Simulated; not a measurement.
# Ca2Os4S8, r2SCAN: a self-consistent calculation at fixed positions

Program: an electronic-structure code (development build), plane waves with its own PAW datasets. The cell is a known structure type with other elements put in, at an estimated volume. It was generated, and needn't be a real material.

## Input

Lengths are in Å, energies in eV and positions fractional. Keys for the starting density, mixing and convergence are left out.

```yaml
crystal:
  lattice:
    - [0.0, 5.14977, 5.14977]
    - [5.14977, 0.0, 5.14977]
    - [5.14977, 5.14977, 0.0]
  atoms:
    - { symbol: Ca, position: [0.0, 0.0, 0.0] }
    - { symbol: Ca, position: [0.25, 0.25, 0.25] }
    - { symbol: Os, position: [0.625, 0.625, 0.625] }
    - { symbol: Os, position: [0.125, 0.625, 0.625] }
    - { symbol: Os, position: [0.625, 0.625, 0.125] }
    - { symbol: Os, position: [0.625, 0.125, 0.625] }
    - { symbol: S, position: [0.393, 0.393, 0.393] }
    - { symbol: S, position: [0.429, 0.857, 0.857] }
    - { symbol: S, position: [0.393, 0.393, 0.821] }
    - { symbol: S, position: [0.857, 0.429, 0.857] }
    - { symbol: S, position: [0.821, 0.393, 0.393] }
    - { symbol: S, position: [0.857, 0.857, 0.857] }
    - { symbol: S, position: [0.393, 0.821, 0.393] }
    - { symbol: S, position: [0.857, 0.857, 0.429] }
kpoints:
  mp_grid: { grid: [3, 3, 3], shift: [0.0, 0.0, 0.0] }
magnetization:
  spin_polarized: false
scf:
  occupations: { method: gaussian, width: 0.0534 }
  lower_state_search: "off"
hamiltonian:
  pseudopotentials: { kind: paw }
  xc: r2scan
basis:
  ecutwfc: 500
```

## Result

- Free energy: -56487.6544 eV per cell, -4034.8325 eV per atom (its zero depends on the PAW datasets)
- Energy extrapolated to zero smearing: -56487.6496 eV per cell
- Valence electrons: 132
- k-points at the start of the run: 4
- Spin: not polarised

Electrons near each atom are the smooth valence density's integral over a sphere (radii in Å: Ca 1.40, Os 1.40, S 1.32). The spheres may overlap, only waves up to 11 Å⁻¹ are summed, and the values aren't ionic charges.

| Atom | Electrons |
|---|---|
| Ca 1 | 8.68 |
| Ca 2 | 8.68 |
| Os 3 | 15.01 |
| Os 4 | 15.01 |
| Os 5 | 15.01 |
| Os 6 | 15.01 |
| S 7 | 5.63 |
| S 8 | 5.63 |
| S 9 | 5.63 |
| S 10 | 5.63 |
| S 11 | 5.63 |
| S 12 | 5.63 |
| S 13 | 5.63 |
| S 14 | 5.63 |

Long-wave Fourier components of the smooth valence density, as its integral over the cell times exp(-iG·r), in electrons:

| h k l | d, Å | Re | Im |
|---|---|---|---|
| 0 0 1 | 5.946 | -15.7 | 15.7 |
| 0 1 0 | 5.946 | -15.7 | 15.7 |
| 1 0 0 | 5.946 | -15.7 | 15.7 |
| 1 1 1 | 5.946 | -15.7 | -15.7 |
| 0 1 -1 | 3.641 | 14.3 | 0.00 |
| 1 0 -1 | 3.641 | 14.3 | 0.00 |
| 1 1 2 | 3.641 | 14.3 | 0.00 |
| 1 2 1 | 3.641 | 14.3 | 0.00 |
| 1 -1 0 | 3.641 | 14.3 | 0.00 |
| 2 1 1 | 3.641 | 14.3 | 0.00 |
| 1 1 -1 | 3.105 | 18.3 | -18.3 |
| 1 2 0 | 3.105 | 18.3 | 18.3 |
| 2 1 0 | 3.105 | 18.3 | 18.3 |
| 2 2 1 | 3.105 | 18.3 | -18.3 |

This state isn't known to be the ground state.
